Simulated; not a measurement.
# Lu2As2, r2SCAN: a self-consistent calculation at fixed positions

Program: an electronic-structure code (development build), plane waves with its own PAW datasets. The cell is a known structure type with other elements put in, at an estimated volume. It was generated, and needn't be a real material.

## Input

Lengths are in Å, energies in eV and positions fractional. Keys for the starting density, mixing and convergence are left out.

```yaml
crystal:
  lattice:
    - [2.008766, 3.479283, 0.0]
    - [-2.008766, 3.479283, 0.0]
    - [0.0, 0.0, 5.73933]
  atoms:
    - { symbol: Lu, position: [0.0, 0.0, 0.0] }
    - { symbol: Lu, position: [0.0, 0.0, 0.5] }
    - { symbol: As, position: [0.3333, 0.3334, 0.25] }
    - { symbol: As, position: [0.6666, 0.6667, 0.75] }
kpoints:
  mp_grid: { grid: [5, 5, 3], shift: [0.0, 0.0, 0.0] }
magnetization:
  spin_polarized: false
scf:
  occupations: { method: fermi_dirac, width: 0.0166 }
  lower_state_search: "off"
hamiltonian:
  pseudopotentials: { kind: paw }
  xc: r2scan
basis:
  ecutwfc: 500
```

## Result

- Free energy: -39220.9329 eV per cell, -9805.2332 eV per atom (its zero depends on the PAW datasets)
- Energy extrapolated to zero smearing: -39220.9320 eV per cell
- Valence electrons: 80
- k-points at the start of the run: 18
- Spin: not polarised

Electrons near each atom are the smooth valence density's integral over a sphere (radii in Å: Lu 1.40, As 1.40). The spheres may overlap, only waves up to 11 Å⁻¹ are summed, and the values aren't ionic charges.

| Atom | Electrons |
|---|---|
| Lu 1 | 23.18 |
| Lu 2 | 23.18 |
| As 3 | 14.52 |
| As 4 | 14.52 |

Long-wave Fourier components of the smooth valence density, as the integral over the cell of the density times exp(-iG·r), in electrons:

| h k l | d, Å | Re | Im |
|---|---|---|---|
| 0 1 0 | 3.479 | 26.1 | 0.00 |
| 1 0 0 | 3.479 | 26.1 | 0.00 |
| 1 1 0 | 3.479 | 26.1 | 0.00 |
| 0 1 1 | 2.975 | -17.5 | 0.01 |
| 0 1 -1 | 2.975 | 17.5 | -0.01 |
| 1 0 1 | 2.975 | -17.5 | -0.01 |
| 1 0 -1 | 2.975 | 17.5 | 0.01 |
| 1 1 1 | 2.975 | 17.5 | 0.00 |
| 1 1 -1 | 2.975 | -17.5 | 0.00 |
| 0 0 2 | 2.870 | 13.7 | 0.00 |
| 0 1 2 | 2.214 | 35.5 | 0.00 |
| 0 1 -2 | 2.214 | 35.5 | 0.00 |
| 1 0 2 | 2.214 | 35.5 | 0.00 |
| 1 0 -2 | 2.214 | 35.5 | 0.00 |

This state isn't known to be the ground state.
